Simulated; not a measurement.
# Ca2Cu2O4, PBE +U: a self-consistent calculation at fixed positions

Program: an electronic-structure code (development build), plane waves with its own PAW datasets. The cell matches entry 1525980 of the Crystallography Open Database, at 1.017 times its volume per atom.

## Input

Lengths are in Å, energies in eV and positions fractional. Keys for the starting density, mixing and convergence are left out.

```yaml
crystal:
  lattice:
    - [3.91838925, 3.91838925, 0.0]
    - [3.91838925, -3.91838925, 0.0]
    - [0.0, 0.0, 3.22862404]
  atoms:
    - { symbol: Ca, position: [0.0, 0.5, 0.5] }
    - { symbol: Ca, position: [0.5, 0.0, 0.5] }
    - { symbol: Cu, position: [0.0, 0.0, 0.0], spin: 1.0 }
    - { symbol: Cu, position: [0.5, 0.5, 0.0], spin: -1.0 }
    - { symbol: O, position: [0.25, 0.75, 0.0] }
    - { symbol: O, position: [0.75, 0.25, 0.0] }
    - { symbol: O, position: [0.25, 0.25, 0.0] }
    - { symbol: O, position: [0.75, 0.75, 0.0] }
kpoints:
  mp_grid: { grid: [3, 3, 6], shift: [0.5, 0.5, 0.0] }
magnetization:
  spin_polarized: true
scf:
  occupations: { method: fermi_dirac, width: 0.1143 }
hamiltonian:
  pseudopotentials: { kind: paw }
  xc: pbe
  hubbard:
    projectors: all-electron-ortho-atomic
    sites: [{ species: Cu, l: d, u_eff: 2.25 }]
basis:
  ecutwfc: 420
```

## Result

- Free energy: -19157.0147 eV per cell, -2394.6268 eV per atom (its zero depends on the PAW datasets)
- Energy extrapolated to zero smearing: -19156.9838 eV per cell
- Valence electrons: 82
- k-points at the start of the run: 12
- Spin: collinear
- Total spin moment of the cell: about 0.0 μB

Electrons near each atom are the smooth valence density's integral over a sphere (radii in Å: Ca 1.40, Cu 1.40, O 0.95). The spheres may overlap, only waves up to 11 Å⁻¹ are summed, and the values aren't ionic charges. The spin moments are the program's own, from other spheres that don't overlap.

| Atom | Electrons | Spin moment, μB |
|---|---|---|
| Ca 1 | 8.53 | 0.00 |
| Ca 2 | 8.53 | 0.00 |
| Cu 3 | 19.05 | 0.33 |
| Cu 4 | 19.05 | -0.33 |
| O 5 | 5.66 | 0.00 |
| O 6 | 5.66 | 0.00 |
| O 7 | 5.66 | 0.00 |
| O 8 | 5.66 | 0.00 |

Long-wave Fourier components of the smooth valence density, as its integral over the cell times exp(-iG·r), in electrons:

| h k l | d, Å | Re | Im |
|---|---|---|---|
| 1 1 0 | 3.918 | 18.2 | 0.00 |
| 1 -1 0 | 3.918 | 18.2 | 0.00 |
| 0 0 1 | 3.229 | 36.7 | 0.00 |
| 0 2 0 | 2.771 | 21.3 | 0.00 |
| 2 0 0 | 2.771 | 21.3 | 0.00 |
| 1 1 1 | 2.492 | 35.8 | 0.00 |
| 1 1 -1 | 2.492 | 35.8 | 0.00 |
| 1 -1 1 | 2.492 | 35.8 | 0.00 |
| 1 -1 -1 | 2.492 | 35.8 | 0.00 |
| 0 2 1 | 2.103 | 3.12 | 0.00 |
| 0 2 -1 | 2.103 | 3.12 | 0.00 |
| 2 0 1 | 2.103 | 3.12 | 0.00 |
| 2 0 -1 | 2.103 | 3.12 | 0.00 |
| 2 2 0 | 1.959 | 41.1 | 0.00 |

This state isn't known to be the ground state.
